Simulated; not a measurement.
# Se10Ge2, a composed functional: a self-consistent calculation at fixed positions

Program: an electronic-structure code (development build), plane waves with its own PAW datasets. The cell is a known structure type with other elements put in, at an estimated volume, with no exact symmetry. It was generated, and needn't be a real material.

## Input

Lengths are in Å, energies in eV and positions fractional. Keys for the starting density, mixing and convergence are left out.

```yaml
crystal:
  lattice:
    - [3.66511952, 6.42617925, 0.01903216]
    - [-3.46677145, 6.31166277, -0.2505083]
    - [0.28825413, -0.14292096, 7.91781795]
  atoms:
    - { symbol: Se, position: [0.357264, 0.333893, 0.542658] }
    - { symbol: Se, position: [0.682717, 0.647518, 0.031556] }
    - { symbol: Se, position: [0.331961, 0.328771, 0.961109] }
    - { symbol: Se, position: [0.691935, 0.660229, 0.458317] }
    - { symbol: Ge, position: [0.328368, 0.325423, 0.255724] }
    - { symbol: Ge, position: [0.651784, 0.65911, 0.731574] }
    - { symbol: Se, position: [0.147452, 0.160206, 0.244562] }
    - { symbol: Se, position: [0.851356, 0.308431, 0.734632] }
    - { symbol: Se, position: [0.68514, 0.162423, 0.247688] }
    - { symbol: Se, position: [0.847219, 0.826666, 0.747379] }
    - { symbol: Se, position: [0.165543, 0.681951, 0.25079] }
    - { symbol: Se, position: [0.300795, 0.862951, 0.759546] }
kpoints:
  mp_grid: { grid: [3, 3, 3], shift: [0.5, 0.0, 0.0] }
magnetization:
  spin_polarized: false
scf:
  occupations: { method: fermi_dirac }
  lower_state_search: "off"
hamiltonian:
  pseudopotentials: { kind: paw }
  xc: { exchange: r2scan, correlation: pbesol }
basis:
  ecutwfc: 500
```

## Result

- Free energy: -63445.9242 eV per cell, -5287.1604 eV per atom (its zero depends on the PAW datasets)
- Energy extrapolated to zero smearing: -63445.6577 eV per cell
- Valence electrons: 188
- k-points at the start of the run: 14
- Spin: not polarised

Electrons near each atom are the smooth valence density's integral over a sphere (radii in Å: Se 1.40, Ge 1.40). The spheres may overlap, only waves up to 11 Å⁻¹ are summed, and the values aren't ionic charges.

| Atom | Electrons |
|---|---|
| Se 1 | 14.80 |
| Se 2 | 14.70 |
| Se 3 | 14.75 |
| Se 4 | 14.91 |
| Ge 5 | 13.83 |
| Ge 6 | 13.89 |
| Se 7 | 14.92 |
| Se 8 | 14.97 |
| Se 9 | 14.85 |
| Se 10 | 14.79 |
| Se 11 | 14.92 |
| Se 12 | 14.91 |

Long-wave Fourier components of the smooth valence density, as its integral over the cell times exp(-iG·r), in electrons:

| h k l | d, Å | Re | Im |
|---|---|---|---|
| 0 0 1 | 7.897 | -1.81 | 0.59 |
| 1 1 0 | 6.363 | -20.3 | -1.50 |
| 1 0 0 | 6.301 | -17.8 | 0.89 |
| 0 1 0 | 6.123 | -22.7 | -3.12 |
| 1 1 -1 | 5.050 | -30.3 | -1.34 |
| 0 1 -1 | 5.045 | 31.4 | -1.19 |
| 1 0 1 | 5.044 | -27.0 | -5.11 |
| 1 1 1 | 4.865 | 29.4 | -1.51 |
| 1 0 -1 | 4.815 | 28.5 | -3.39 |
| 0 1 1 | 4.656 | -27.6 | 0.25 |
| 0 0 2 | 3.949 | -52.4 | -3.24 |
| 2 1 0 | 3.699 | 44.7 | -7.63 |
| 1 2 0 | 3.591 | 44.6 | -2.33 |
| 1 -1 0 | 3.557 | 45.1 | -8.18 |

This state isn't known to be the ground state.
